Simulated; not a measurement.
# NBrH4, PBE: a self-consistent calculation at fixed positions

Program: an electronic-structure code (development build), plane waves with its own PAW datasets. The cell is disordered. It was generated, and needn't be a real material.

## Input

Lengths are in Å, energies in eV and positions fractional. Keys for the starting density, mixing and convergence are left out.

```yaml
crystal:
  lattice:
    - [4.152922, -0.390877, 0.311518]
    - [-0.630817, 3.935826, -0.412642]
    - [-0.428323, 0.165979, 4.364242]
  atoms:
    - { symbol: "N", position: [0.109994, 0.437058, 0.069401] }
    - { symbol: Br, position: [0.042566, 0.891809, 0.591134] }
    - { symbol: H, position: [0.678998, 0.632194, 0.112304] }
    - { symbol: H, position: [0.678473, 0.066514, 0.178897] }
    - { symbol: H, position: [0.635901, 0.254764, 0.570446] }
    - { symbol: H, position: [0.4524, 0.558444, 0.440817] }
kpoints:
  mp_grid: { grid: [5, 5, 4], shift: [0.5, 0.0, 0.0] }
magnetization:
  spin_polarized: false
scf:
  occupations: { method: fermi_dirac }
  lower_state_search: "off"
hamiltonian:
  pseudopotentials: { kind: paw }
  xc: pbe
basis:
  ecutwfc: 420
```

## Result

- Free energy: -3218.8707 eV per cell, -536.4785 eV per atom (its zero depends on the PAW datasets)
- Energy extrapolated to zero smearing: -3218.8077 eV per cell
- Valence electrons: 16
- k-points at the start of the run: 51
- Spin: not polarised

Electrons near each atom are the smooth valence density's integral over a sphere (radii in Å: N 1.02, Br 1.40, H 0.66). The spheres may overlap, only waves up to 11 Å⁻¹ are summed, and the values aren't ionic charges.

| Atom | Electrons |
|---|---|
| N 1 | 4.10 |
| Br 2 | 5.74 |
| H 3 | 0.41 |
| H 4 | 0.41 |
| H 5 | 0.42 |
| H 6 | 0.42 |

Long-wave Fourier components of the smooth valence density, as its integral over the cell times exp(-iG·r), in electrons:

| h k l | d, Å | Re | Im |
|---|---|---|---|
| 0 0 1 | 4.379 | -0.56 | -0.40 |
| 1 0 0 | 4.040 | 5.31 | -2.01 |
| 0 1 0 | 3.867 | -0.93 | 0.80 |
| 1 -1 0 | 3.242 | 0.42 | 0.60 |
| 1 0 -1 | 3.031 | 0.45 | -1.71 |
| 0 1 -1 | 2.987 | -2.90 | -4.34 |
| 1 0 1 | 2.911 | 0.68 | -0.15 |
| 0 1 1 | 2.818 | -4.68 | 0.34 |
| 1 -1 1 | 2.627 | 0.33 | 4.68 |
| 1 -1 -1 | 2.585 | -4.31 | 2.72 |
| 1 1 0 | 2.492 | -0.24 | 1.78 |
| 1 1 -1 | 2.227 | -3.57 | -1.66 |
| 0 0 2 | 2.190 | 2.20 | -3.36 |
| 1 1 1 | 2.110 | -3.16 | 1.29 |

This state isn't known to be the ground state.
